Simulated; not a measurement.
# O7Mg2NY4As2, a composed functional: a self-consistent calculation at fixed positions

Program: an electronic-structure code (development build), plane waves with its own PAW datasets. The cell is a crystal's, with a point defect. It was generated, and needn't be a real material.

## Input

Lengths are in Å, energies in eV and positions fractional. Keys for the starting density, mixing and convergence are left out.

```yaml
crystal:
  lattice:
    - [7.495236, 0.034272, 0.039325]
    - [0.026792, 5.822871, -0.046738]
    - [0.032425, -0.044816, 5.577357]
  atoms:
    - { symbol: O, position: [0.737959, 0.600488, 0.410383] }
    - { symbol: O, position: [0.215383, 0.414337, 0.93092] }
    - { symbol: O, position: [0.284014, 0.703436, 0.299756] }
    - { symbol: O, position: [0.768525, 0.285462, 0.835136] }
    - { symbol: Mg, position: [0.002819, 0.194945, 0.023921] }
    - { symbol: Mg, position: [0.493832, 0.791261, 0.484217] }
    - { symbol: O, position: [0.947845, 0.217941, 0.3684] }
    - { symbol: "N", position: [0.421974, 0.794504, 0.865534] }
    - { symbol: O, position: [0.562094, 0.155103, 0.425885] }
    - { symbol: O, position: [0.082196, 0.839112, 0.929531] }
    - { symbol: "Y", position: [0.47385, 0.181775, 0.995088] }
    - { symbol: "Y", position: [0.993518, 0.806041, 0.48349] }
    - { symbol: "Y", position: [0.740267, 0.660428, 0.983727] }
    - { symbol: "Y", position: [0.257612, 0.341611, 0.441698] }
    - { symbol: As, position: [0.263807, 0.682239, 0.993344] }
    - { symbol: As, position: [0.761884, 0.314366, 0.512258] }
kpoints:
  mp_grid: { grid: [3, 3, 3], shift: [0.0, 0.0, 0.0] }
magnetization:
  spin_polarized: false
scf:
  occupations: { method: cold, width: 0.0928 }
  lower_state_search: "off"
hamiltonian:
  pseudopotentials: { kind: paw }
  xc: { exchange: { slater: 0.49, pbe: 0.51 }, correlation: lyp }
basis:
  ecutwfc: 420
```

## Result

- Free energy: -32798.0005 eV per cell, -2049.8750 eV per atom (its zero depends on the PAW datasets)
- Energy extrapolated to zero smearing: -32797.9982 eV per cell
- Valence electrons: 141
- k-points at the start of the run: 14
- Spin: not polarised

Electrons near each atom are the smooth valence density's integral over a sphere (radii in Å: O 0.95, Mg 1.40, N 1.02, Y 1.40, As 1.40). The spheres may overlap, only waves up to 11 Å⁻¹ are summed, and the values aren't ionic charges.

| Atom | Electrons |
|---|---|
| O 1 | 5.75 |
| O 2 | 5.85 |
| O 3 | 5.85 |
| O 4 | 5.72 |
| Mg 5 | 9.36 |
| Mg 6 | 9.33 |
| O 7 | 5.83 |
| N 8 | 5.35 |
| O 9 | 5.66 |
| O 10 | 5.78 |
| Y 11 | 8.98 |
| Y 12 | 8.95 |
| Y 13 | 8.96 |
| Y 14 | 9.07 |
| As 15 | 17.60 |
| As 16 | 15.95 |

Long-wave Fourier components of the smooth valence density, as its integral over the cell times exp(-iG·r), in electrons:

| h k l | d, Å | Re | Im |
|---|---|---|---|
| 1 0 0 | 7.495 | 0.05 | -2.52 |
| 0 1 0 | 5.822 | -11.6 | -0.22 |
| 0 0 1 | 5.577 | 1.31 | -5.35 |
| 1 1 0 | 4.619 | 19.8 | -6.98 |
| 1 -1 0 | 4.577 | -20.0 | 6.55 |
| 1 0 1 | 4.498 | 0.29 | -23.6 |
| 1 0 -1 | 4.450 | 7.60 | -21.0 |
| 0 1 -1 | 4.060 | 0.90 | 8.95 |
| 0 1 1 | 3.995 | -0.53 | 9.63 |
| 2 0 0 | 3.747 | -13.4 | 5.37 |
| 1 -1 1 | 3.572 | 6.04 | 1.21 |
| 1 1 -1 | 3.567 | 3.23 | 2.44 |
| 1 1 1 | 3.547 | 2.18 | 7.29 |
| 1 -1 -1 | 3.505 | -1.62 | 9.30 |

This state isn't known to be the ground state.
